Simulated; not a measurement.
# Ir2O4, PBE with spin-orbit coupling: a self-consistent calculation at fixed positions

Program: an electronic-structure code (development build), plane waves with its own PAW datasets. The cell is strained, with displaced atoms. It was generated, and needn't be a real material.

## Input

Lengths are in Å, energies in eV and positions fractional. Keys for the starting density, mixing and convergence are left out.

```yaml
crystal:
  lattice:
    - [4.412914, 0.020085, 0.016175]
    - [0.020085, 4.556402, 0.019401]
    - [0.011311, 0.013567, 3.239456]
  atoms:
    - { symbol: Ir, position: [0.956552, 0.003105, 0.101288], spin: 1, spin_axis: [0.00349, 0.00419, 0.99999] }
    - { symbol: Ir, position: [0.483616, 0.516018, 0.428166], spin: 1, spin_axis: [0.00349, 0.00419, 0.99999] }
    - { symbol: O, position: [0.322662, 0.311749, 0.0369] }
    - { symbol: O, position: [0.11918, 0.793097, 0.557402] }
    - { symbol: O, position: [0.752929, 0.734646, 0.985691] }
    - { symbol: O, position: [0.806477, 0.168177, 0.484174] }
kpoints:
  mp_grid: { grid: [4, 4, 6], shift: [0.5, 0.5, 0.5] }
magnetization:
  noncollinear: true
  spin_orbit: true
scf:
  occupations: { method: fermi_dirac, width: 0.0504 }
hamiltonian:
  pseudopotentials: { kind: paw_fr }
  xc: pbe
basis:
  ecutwfc: 420
```

## Result

- Free energy: -26191.5174 eV per cell, -4365.2529 eV per atom (its zero depends on the PAW datasets)
- Energy extrapolated to zero smearing: -26191.5053 eV per cell
- Valence electrons: 58
- k-points at the start of the run: 96
- Spin: spinor wavefunctions, with every site's spin moment under 0.01 μB

Electrons near each atom are the smooth valence density's integral over a sphere (radii in Å: Ir 1.40, O 0.95). The spheres may overlap, only waves up to 11 Å⁻¹ are summed, and the values aren't ionic charges.

| Atom | Electrons |
|---|---|
| Ir 1 | 18.39 |
| Ir 2 | 16.40 |
| O 3 | 5.82 |
| O 4 | 5.77 |
| O 5 | 6.12 |
| O 6 | 6.10 |

Long-wave Fourier components of the smooth valence density, as its integral over the cell times exp(-iG·r), in electrons:

| h k l | d, Å | Re | Im |
|---|---|---|---|
| 0 1 0 | 4.556 | 1.45 | 1.92 |
| 1 0 0 | 4.413 | 2.92 | 3.92 |
| 0 0 1 | 3.239 | -0.91 | -10.3 |
| 1 1 0 | 3.184 | 21.1 | 8.78 |
| 1 -1 0 | 3.156 | 23.7 | 3.56 |
| 0 1 1 | 2.651 | 7.26 | -1.57 |
| 0 1 -1 | 2.630 | 12.3 | 0.13 |
| 1 0 1 | 2.620 | 9.56 | 2.10 |
| 1 0 -1 | 2.603 | 7.18 | 1.72 |
| 1 1 1 | 2.283 | -11.8 | -4.91 |
| 0 2 0 | 2.278 | 3.34 | -1.11 |
| 1 -1 -1 | 2.261 | 6.59 | 7.87 |
| 1 -1 1 | 2.260 | 12.9 | -7.82 |
| 1 1 -1 | 2.258 | -13.9 | 7.62 |

This state isn't known to be the ground state.
